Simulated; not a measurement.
# W8Se16, r2SCAN: a self-consistent calculation at fixed positions

Program: an electronic-structure code (development build), plane waves with its own PAW datasets. The cell is a slab in vacuum. It was generated, and needn't be a real material.

## Input

Lengths are in Å, energies in eV and positions fractional. Keys for the starting density, mixing and convergence are left out.

```yaml
crystal:
  lattice:
    - [3.305024, 0.0, 0.0]
    - [-1.45434, 13.578746, 0.0]
    - [0.0, 0.0, 23.990861]
  atoms:
    - { symbol: W, position: [0.386739, 0.240324, 0.011548] }
    - { symbol: W, position: [0.911428, 0.206764, 0.121757] }
    - { symbol: W, position: [0.343897, 0.137792, 0.249092] }
    - { symbol: W, position: [0.814181, 0.086446, 0.363844] }
    - { symbol: W, position: [0.103669, 0.705161, 0.109044] }
    - { symbol: W, position: [0.651822, 0.656117, 0.226425] }
    - { symbol: W, position: [0.123685, 0.590685, 0.348764] }
    - { symbol: W, position: [0.672351, 0.556951, 0.463176] }
    - { symbol: Se, position: [0.579694, 0.60198, 0.057441] }
    - { symbol: Se, position: [0.033394, 0.544049, 0.173919] }
    - { symbol: Se, position: [0.599911, 0.503272, 0.293098] }
    - { symbol: Se, position: [0.05794, 0.457496, 0.414817] }
    - { symbol: Se, position: [0.750478, 0.107925, 0.03657] }
    - { symbol: Se, position: [0.299211, 0.060446, 0.162491] }
    - { symbol: Se, position: [0.791359, 0.006271, 0.275298] }
    - { symbol: Se, position: [0.279736, 0.951401, 0.393614] }
    - { symbol: Se, position: [0.743509, 0.832254, 0.079111] }
    - { symbol: Se, position: [0.166007, 0.780111, 0.201796] }
    - { symbol: Se, position: [0.672104, 0.743883, 0.327227] }
    - { symbol: Se, position: [0.211519, 0.705954, 0.436214] }
    - { symbol: Se, position: [0.953358, 0.347952, 0.054782] }
    - { symbol: Se, position: [0.377514, 0.29517, 0.185234] }
    - { symbol: Se, position: [0.9239, 0.246025, 0.308682] }
    - { symbol: Se, position: [0.314248, 0.196966, 0.416827] }
kpoints:
  mp_grid: { grid: [6, 2, 1], shift: [0.0, 0.0, 0.0] }
magnetization:
  spin_polarized: false
scf:
  occupations: { method: methfessel_paxton, width: 0.0117 }
  lower_state_search: "off"
hamiltonian:
  pseudopotentials: { kind: paw }
  xc: r2scan
basis:
  ecutwfc: 500
```

## Result

- Free energy: -170829.2419 eV per cell, -7117.8851 eV per atom (its zero depends on the PAW datasets)
- Energy extrapolated to zero smearing: -170829.2419 eV per cell
- Valence electrons: 368
- k-points at the start of the run: 8
- Spin: not polarised

Electrons near each atom are the smooth valence density's integral over a sphere (radii in Å: W 1.40, Se 1.40). The spheres may overlap, only waves up to 11 Å⁻¹ are summed, and the values aren't ionic charges.

| Atom | Electrons |
|---|---|
| W 1 | 12.48 |
| W 2 | 12.42 |
| W 3 | 12.58 |
| W 4 | 12.49 |
| W 5 | 12.58 |
| W 6 | 12.55 |
| W 7 | 12.55 |
| W 8 | 12.35 |
| Se 9 | 15.15 |
| Se 10 | 15.15 |
| Se 11 | 15.33 |
| Se 12 | 15.47 |
| Se 13 | 15.30 |
| Se 14 | 15.21 |
| Se 15 | 15.35 |
| Se 16 | 15.05 |
| Se 17 | 15.16 |
| Se 18 | 15.42 |
| Se 19 | 15.03 |
| Se 20 | 15.04 |
| Se 21 | 15.34 |
| Se 22 | 15.20 |
| Se 23 | 15.13 |
| Se 24 | 15.08 |

Long-wave Fourier components of the smooth valence density, as its integral over the cell times exp(-iG·r), in electrons:

| h k l | d, Å | Re | Im |
|---|---|---|---|
| 0 0 1 | 23.991 | 17.5 | -243 |
| 0 1 0 | 13.579 | -13.6 | -7.72 |
| 0 0 2 | 11.995 | -16.0 | 2.16 |
| 0 1 1 | 11.817 | 13.3 | -18.7 |
| 0 1 -1 | 11.817 | 9.40 | -23.6 |
| 0 1 2 | 8.990 | -15.2 | -10.1 |
| 0 1 -2 | 8.990 | -12.8 | -8.90 |
| 0 0 3 | 7.997 | 24.7 | -79.0 |
| 0 1 3 | 6.891 | 18.9 | -12.0 |
| 0 1 -3 | 6.891 | 10.6 | -33.2 |
| 0 2 0 | 6.789 | -26.6 | -78.0 |
| 0 2 1 | 6.533 | -90.3 | 16.8 |
| 0 2 -1 | 6.533 | 14.4 | -8.11 |
| 0 0 4 | 5.998 | -18.5 | -6.61 |

This state isn't known to be the ground state.
